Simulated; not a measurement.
# O8P2Sc2, PBE: a self-consistent calculation at fixed positions

Program: an electronic-structure code (development build), plane waves with its own PAW datasets. The cell is disordered. It was generated, and needn't be a real material.

## Input

Lengths are in Å, energies in eV and positions fractional. Keys for the starting density, mixing and convergence are left out.

```yaml
crystal:
  lattice:
    - [4.536184, 0.340984, 0.529504]
    - [0.082671, 6.319236, -0.273153]
    - [0.332693, 0.109651, 4.699315]
  atoms:
    - { symbol: O, position: [0.17417, 0.365986, 0.270806] }
    - { symbol: O, position: [0.603817, 0.429521, 0.035094] }
    - { symbol: O, position: [0.024014, 0.114763, 0.952143] }
    - { symbol: O, position: [0.968094, 0.248683, 0.592086] }
    - { symbol: O, position: [0.722044, 0.345054, 0.359385] }
    - { symbol: O, position: [0.372981, 0.586909, 0.345677] }
    - { symbol: O, position: [0.647625, 0.161935, 0.891619] }
    - { symbol: O, position: [0.672513, 0.074513, 0.440732] }
    - { symbol: P, position: [0.272445, 0.044525, 0.301398] }
    - { symbol: P, position: [0.270905, 0.368021, 0.814283] }
    - { symbol: Sc, position: [0.884119, 0.706865, 0.212644] }
    - { symbol: Sc, position: [0.436636, 0.817124, 0.781002] }
kpoints:
  mp_grid: { grid: [4, 3, 4], shift: [0.0, 0.5, 0.0] }
magnetization:
  spin_polarized: false
scf:
  occupations: { method: fermi_dirac }
  lower_state_search: "off"
hamiltonian:
  pseudopotentials: { kind: paw }
  xc: pbe
basis:
  ecutwfc: 420
```

## Result

- Free energy: -10296.1105 eV per cell, -858.0092 eV per atom (its zero depends on the PAW datasets)
- Energy extrapolated to zero smearing: -10295.9788 eV per cell
- Valence electrons: 80
- k-points at the start of the run: 26
- Spin: not polarised

Electrons near each atom are the smooth valence density's integral over a sphere (radii in Å: O 0.95, P 1.39, Sc 1.40). The spheres may overlap, only waves up to 11 Å⁻¹ are summed, and the values aren't ionic charges.

| Atom | Electrons |
|---|---|
| O 1 | 5.52 |
| O 2 | 5.47 |
| O 3 | 5.49 |
| O 4 | 5.48 |
| O 5 | 5.40 |
| O 6 | 5.45 |
| O 7 | 5.42 |
| O 8 | 5.46 |
| P 9 | 4.45 |
| P 10 | 4.47 |
| Sc 11 | 9.39 |
| Sc 12 | 9.42 |

Long-wave Fourier components of the smooth valence density, as the integral over the cell of the density times exp(-iG·r), in electrons:

| h k l | d, Å | Re | Im |
|---|---|---|---|
| 0 1 0 | 6.300 | -2.02 | -11.1 |
| 0 0 1 | 4.626 | 1.65 | -8.95 |
| 1 0 0 | 4.482 | -3.88 | 5.15 |
| 1 1 0 | 3.813 | 6.16 | -3.41 |
| 0 1 -1 | 3.793 | -1.39 | -10.2 |
| 0 1 1 | 3.668 | 2.09 | 13.7 |
| 1 0 1 | 3.575 | 2.39 | -6.33 |
| 1 -1 0 | 3.510 | -4.11 | 8.59 |
| 1 1 1 | 3.168 | 11.2 | 3.26 |
| 0 2 0 | 3.150 | -8.62 | -1.75 |
| 1 -1 1 | 3.054 | -2.17 | -15.8 |
| 1 0 -1 | 2.952 | -3.68 | 5.74 |
| 1 1 -1 | 2.759 | -7.74 | -4.17 |
| 1 2 0 | 2.690 | -2.10 | -8.98 |

This state isn't known to be the ground state.
